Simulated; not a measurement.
# Ga2PrNi, a composed functional: a self-consistent calculation at fixed positions

Program: an electronic-structure code (development build), plane waves with its own PAW datasets. The cell is a crystal's, with a point defect. It was generated, and needn't be a real material.

## Input

Lengths are in Å, energies in eV and positions fractional. Keys for the starting density, mixing and convergence are left out.

```yaml
crystal:
  lattice:
    - [0.09095, 3.257736, 3.327645]
    - [3.380607, 0.102552, 3.316043]
    - [3.45933, 3.324858, 0.023828]
  atoms:
    - { symbol: Ga, position: [0.241527, 0.281184, 0.206947] }
    - { symbol: Ga, position: [0.709491, 0.77553, 0.76115] }
    - { symbol: Pr, position: [0.507668, 0.546702, 0.48031] }
    - { symbol: Ni, position: [0.03499, 0.037928, 0.991096] }
kpoints:
  mp_grid: { grid: [5, 5, 5], shift: [0.0, 0.5, 0.0] }
magnetization:
  spin_polarized: false
scf:
  occupations: { method: fermi_dirac, width: 0.0112 }
  lower_state_search: "off"
hamiltonian:
  pseudopotentials: { kind: paw }
  xc:
    exchange: { pbe: { weight: 1.0, kappa: 0.724, mu: 0.2359 } }
    correlation: lda
basis:
  ecutwfc: 420
```

## Result

- Free energy: -20539.0847 eV per cell, -5134.7712 eV per atom (its zero depends on the PAW datasets)
- Energy extrapolated to zero smearing: -20539.0801 eV per cell
- Valence electrons: 57
- k-points at the start of the run: 63
- Spin: not polarised

Electrons near each atom are the smooth valence density's integral over a sphere (radii in Å: Ga 1.40, Pr 1.40, Ni 1.38). The spheres may overlap, only waves up to 11 Å⁻¹ are summed, and the values aren't ionic charges.

| Atom | Electrons |
|---|---|
| Ga 1 | 12.19 |
| Ga 2 | 12.18 |
| Pr 3 | 10.67 |
| Ni 4 | 17.46 |

Long-wave Fourier components of the smooth valence density, as its integral over the cell times exp(-iG·r), in electrons:

| h k l | d, Å | Re | Im |
|---|---|---|---|
| 1 1 1 | 3.902 | 5.41 | -4.35 |
| 0 0 1 | 3.864 | 11.0 | 0.25 |
| 1 0 0 | 3.761 | 5.25 | -3.23 |
| 0 1 0 | 3.743 | 7.19 | -1.33 |
| 0 1 1 | 3.371 | 1.53 | -2.23 |
| 1 1 0 | 3.310 | -0.23 | -8.04 |
| 1 0 1 | 3.237 | 1.82 | -6.62 |
| 1 1 2 | 2.397 | 30.3 | -1.74 |
| 1 2 1 | 2.366 | 28.4 | -10.5 |
| 1 0 -1 | 2.358 | 30.1 | -3.06 |
| 2 1 1 | 2.327 | 28.1 | -4.30 |
| 0 1 -1 | 2.302 | 28.9 | -8.93 |
| 1 -1 0 | 2.277 | 29.3 | 5.98 |
| 1 2 2 | 2.055 | 9.35 | -4.95 |

This state isn't known to be the ground state.
